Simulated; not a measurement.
# Pt5As3MnAl2, r2SCAN: a self-consistent calculation at fixed positions

Program: an electronic-structure code (development build), plane waves with its own PAW datasets. The cell is a stack of two films. It was generated, and needn't be a real material.

## Input

Lengths are in Å, energies in eV and positions fractional. Keys for the starting density, mixing and convergence are left out.

```yaml
crystal:
  lattice:
    - [3.873152, 0.054725, -0.023952]
    - [0.054725, 3.887874, -0.014716]
    - [-0.08056, -0.049495, 12.795357]
  atoms:
    - { symbol: Pt, position: [0.067009, 0.565784, 0.455925] }
    - { symbol: Pt, position: [0.509839, 0.084928, 0.456804] }
    - { symbol: Pt, position: [0.05707, 0.535019, 0.185585] }
    - { symbol: Pt, position: [0.510436, 0.029179, 0.172776] }
    - { symbol: Pt, position: [0.010589, 0.117476, 0.296679] }
    - { symbol: As, position: [0.967092, 0.069157, 0.079048] }
    - { symbol: Mn, position: [0.576561, 0.576774, 0.320178] }
    - { symbol: Al, position: [0.476777, 0.815651, 0.618338] }
    - { symbol: Al, position: [0.949716, 0.248196, 0.834245] }
    - { symbol: As, position: [0.072016, 0.741188, 0.713159] }
    - { symbol: As, position: [0.458772, 0.268615, 0.924086] }
kpoints:
  mp_grid: { grid: [5, 5, 2], shift: [0.0, 0.0, 0.5] }
magnetization:
  spin_polarized: true
scf:
  occupations: { method: cold, width: 0.2059 }
hamiltonian:
  pseudopotentials: { kind: paw }
  xc: r2scan
basis:
  ecutwfc: 500
```

## Result

- Free energy: -82258.7157 eV per cell, -7478.0651 eV per atom (its zero depends on the PAW datasets)
- Energy extrapolated to zero smearing: -82258.7211 eV per cell
- Valence electrons: 156
- k-points at the start of the run: 25
- Spin: collinear
- Total spin moment of the cell: about 4.4 μB

Electrons near each atom are the smooth valence density's integral over a sphere (radii in Å: Pt 1.40, As 1.40, Mn 1.40, Al 1.40). The spheres may overlap, only waves up to 11 Å⁻¹ are summed, and the values aren't ionic charges. The spin moments are the program's own, from other spheres that don't overlap.

| Atom | Electrons | Spin moment, μB |
|---|---|---|
| Pt 1 | 17.13 | 0.11 |
| Pt 2 | 17.25 | 0.05 |
| Pt 3 | 17.89 | 0.07 |
| Pt 4 | 17.73 | 0.08 |
| Pt 5 | 17.83 | 0.11 |
| As 6 | 14.93 | 0.00 |
| Mn 7 | 14.78 | 3.73 |
| Al 8 | 2.63 | 0.00 |
| Al 9 | 2.41 | 0.00 |
| As 10 | 14.47 | 0.01 |
| As 11 | 14.24 | 0.02 |

Long-wave Fourier components of the smooth valence density, as its integral over the cell times exp(-iG·r), in electrons:

| h k l | d, Å | Re | Im |
|---|---|---|---|
| 0 0 1 | 12.794 | -8.08 | -52.7 |
| 0 0 2 | 6.397 | -12.4 | 4.77 |
| 0 0 3 | 4.265 | -13.2 | -10.3 |
| 0 1 0 | 3.887 | 7.58 | -9.12 |
| 1 0 0 | 3.872 | 11.2 | -9.30 |
| 0 1 -1 | 3.727 | 22.1 | -11.5 |
| 1 0 -1 | 3.719 | -7.53 | 4.30 |
| 0 1 1 | 3.711 | -0.33 | -21.4 |
| 1 0 1 | 3.693 | 5.79 | -0.85 |
| 0 1 -2 | 3.333 | -7.29 | -2.59 |
| 1 0 -2 | 3.331 | -13.0 | 20.1 |
| 0 1 2 | 3.311 | 17.1 | -29.5 |
| 1 0 2 | 3.294 | -16.9 | -19.9 |
| 0 0 4 | 3.199 | 5.93 | 29.6 |

This state isn't known to be the ground state.
